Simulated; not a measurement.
# O8Al4Ca2, a composed functional: a self-consistent calculation at fixed positions

Program: an electronic-structure code (development build), plane waves with its own PAW datasets. The cell matches entry 1528679 of the Crystallography Open Database, at 0.985 times its volume per atom.

## Input

Lengths are in Å, energies in eV and positions fractional. Keys for the starting density, mixing and convergence are left out.

```yaml
crystal:
  lattice:
    - [5.52745466, 0.0, 0.0]
    - [0.0, 3.74336819, 0.0]
    - [-1.38269935, 0.0, 6.88222823]
  atoms:
    - { symbol: O, position: [0.6377, 0.25, 0.0746] }
    - { symbol: O, position: [0.3623, 0.75, 0.9254] }
    - { symbol: O, position: [0.1361, 0.25, 0.0713] }
    - { symbol: O, position: [0.8639, 0.75, 0.9287] }
    - { symbol: Al, position: [0.3434, 0.25, 0.8882] }
    - { symbol: Al, position: [0.6566, 0.75, 0.1118] }
    - { symbol: Ca, position: [0.7309, 0.25, 0.4273] }
    - { symbol: Ca, position: [0.2691, 0.75, 0.5727] }
    - { symbol: O, position: [0.5472, 0.25, 0.6968] }
    - { symbol: O, position: [0.4528, 0.75, 0.3032] }
    - { symbol: O, position: [0.0612, 0.25, 0.6934] }
    - { symbol: O, position: [0.9388, 0.75, 0.3066] }
    - { symbol: Al, position: [0.8454, 0.25, 0.871] }
    - { symbol: Al, position: [0.1546, 0.75, 0.129] }
kpoints:
  mp_grid: { grid: [4, 5, 3], shift: [0.5, 0.0, 0.0] }
magnetization:
  spin_polarized: false
scf:
  occupations: { method: fermi_dirac }
  lower_state_search: "off"
hamiltonian:
  pseudopotentials: { kind: paw }
  xc:
    exchange: { pbe: { weight: 1.0, kappa: 1.25, mu: 0.1763 } }
    correlation: pbe
basis:
  ecutwfc: 420
```

## Result

- Free energy: -10285.7069 eV per cell, -734.6934 eV per atom (its zero depends on the PAW datasets)
- Energy extrapolated to zero smearing: -10285.7069 eV per cell
- Valence electrons: 80
- k-points at the start of the run: 18
- Spin: not polarised

Electrons near each atom are the smooth valence density's integral over a sphere (radii in Å: O 0.95, Al 1.40, Ca 1.40). The spheres may overlap, only waves up to 11 Å⁻¹ are summed, and the values aren't ionic charges.

| Atom | Electrons |
|---|---|
| O 1 | 5.93 |
| O 2 | 5.93 |
| O 3 | 5.92 |
| O 4 | 5.92 |
| Al 5 | 4.29 |
| Al 6 | 4.29 |
| Ca 7 | 8.65 |
| Ca 8 | 8.65 |
| O 9 | 5.81 |
| O 10 | 5.81 |
| O 11 | 5.82 |
| O 12 | 5.82 |
| Al 13 | 3.93 |
| Al 14 | 3.93 |

Long-wave Fourier components of the smooth valence density, as the integral over the cell of the density times exp(-iG·r), in electrons:

| h k l | d, Å | Re | Im |
|---|---|---|---|
| 0 0 1 | 6.882 | 3.53 | 0.00 |
| 1 0 0 | 5.419 | -2.11 | 0.00 |
| 1 0 -1 | 4.735 | -5.89 | 0.00 |
| 1 0 1 | 3.901 | 8.30 | 0.00 |
| 0 0 2 | 3.441 | 4.46 | 0.00 |
| 0 1 1 | 3.288 | 6.08 | 0.00 |
| 0 1 -1 | 3.288 | -6.08 | 0.00 |
| 1 0 -2 | 3.205 | 9.53 | 0.00 |
| 1 1 0 | 3.080 | 10.8 | 0.00 |
| 1 -1 0 | 3.080 | -10.8 | 0.00 |
| 1 1 -1 | 2.937 | -10.2 | 0.00 |
| 1 -1 -1 | 2.937 | 10.2 | 0.00 |
| 2 0 -1 | 2.710 | 1.06 | 0.00 |
| 2 0 0 | 2.710 | 0.29 | 0.00 |

This state isn't known to be the ground state.
